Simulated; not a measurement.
# O2PtCr, LDA: a self-consistent calculation at fixed positions

Program: an electronic-structure code (development build), plane waves with its own PAW datasets. The cell is a known structure type with other elements put in, at an estimated volume. It was generated, and needn't be a real material.

## Input

Lengths are in Å, energies in eV and positions fractional. Keys for the starting density, mixing and convergence are left out.

```yaml
crystal:
  lattice:
    - [1.41770775, 2.45554073, 0.0]
    - [-1.41770775, 2.45554073, 0.0]
    - [0.0, -1.63702384, 5.85497784]
  atoms:
    - { symbol: O, position: [0.125, 0.125, 0.375] }
    - { symbol: O, position: [0.875, 0.875, 0.625] }
    - { symbol: Pt, position: [0.0, 0.0, 0.0] }
    - { symbol: Cr, position: [0.5, 0.5, 0.5], spin: 3, spin_axis: [1.0, 0.0, 0.0] }
kpoints:
  mp_grid: { grid: [7, 7, 3], shift: [0.0, 0.0, 0.5] }
magnetization:
  noncollinear: true
  spin_orbit: false
  spin_spiral: { q: [0.2, 0.0, 0.0] }
scf:
  occupations: { method: methfessel_paxton, width: 0.2431 }
hamiltonian:
  pseudopotentials: { kind: paw }
  xc: lda
basis:
  ecutwfc: 420
```

## Result

- Free energy: -16676.8583 eV per cell, -4169.2146 eV per atom (its zero depends on the PAW datasets)
- Energy extrapolated to zero smearing: -16676.8573 eV per cell
- Valence electrons: 44
- k-points at the start of the run: 74
- Spin: spinor wavefunctions

Electrons near each atom are the smooth valence density's integral over a sphere (radii in Å: O 0.95, Pt 1.40, Cr 1.40). The spheres may overlap, only waves up to 11 Å⁻¹ are summed, and the values aren't ionic charges. The spin moments are the program's own, under a smooth weight round each atom that overlaps its neighbours', so an atom can show some of a neighbour's spin and they needn't add up to the total. Each is in the spiral's frame at its atom.

| Atom | Electrons | Spin moment (x, y, z), μB |
|---|---|---|
| O 1 | 5.94 | 0.50, 0.03, 0.00 |
| O 2 | 5.94 | 0.50, -0.03, 0.00 |
| Pt 3 | 16.89 | 0.02, 0.00, 0.00 |
| Cr 4 | 16.42 | 2.12, 0.00, 0.00 |

Long-wave Fourier components of the smooth valence density, as its integral over the cell times exp(-iG·r), in electrons:

| h k l | d, Å | Re | Im |
|---|---|---|---|
| 0 0 1 | 5.855 | -4.52 | 0.00 |
| 0 0 2 | 2.928 | 19.9 | 0.00 |
| 1 1 -1 | 2.432 | 5.81 | 0.00 |
| 0 1 0 | 2.432 | 5.81 | 0.00 |
| 1 0 0 | 2.432 | 5.80 | 0.00 |
| 0 1 -1 | 2.365 | 16.0 | 0.00 |
| 1 1 0 | 2.365 | 16.0 | 0.00 |
| 1 0 -1 | 2.365 | 16.0 | 0.00 |
| 0 1 1 | 2.143 | 7.66 | 0.00 |
| 1 1 -2 | 2.143 | 7.66 | 0.00 |
| 1 0 1 | 2.143 | 7.66 | 0.00 |
| 1 1 1 | 2.013 | -4.53 | 0.00 |
| 0 1 -2 | 2.013 | -4.53 | 0.00 |
| 1 0 -2 | 2.013 | -4.54 | 0.00 |

This state isn't known to be the ground state.
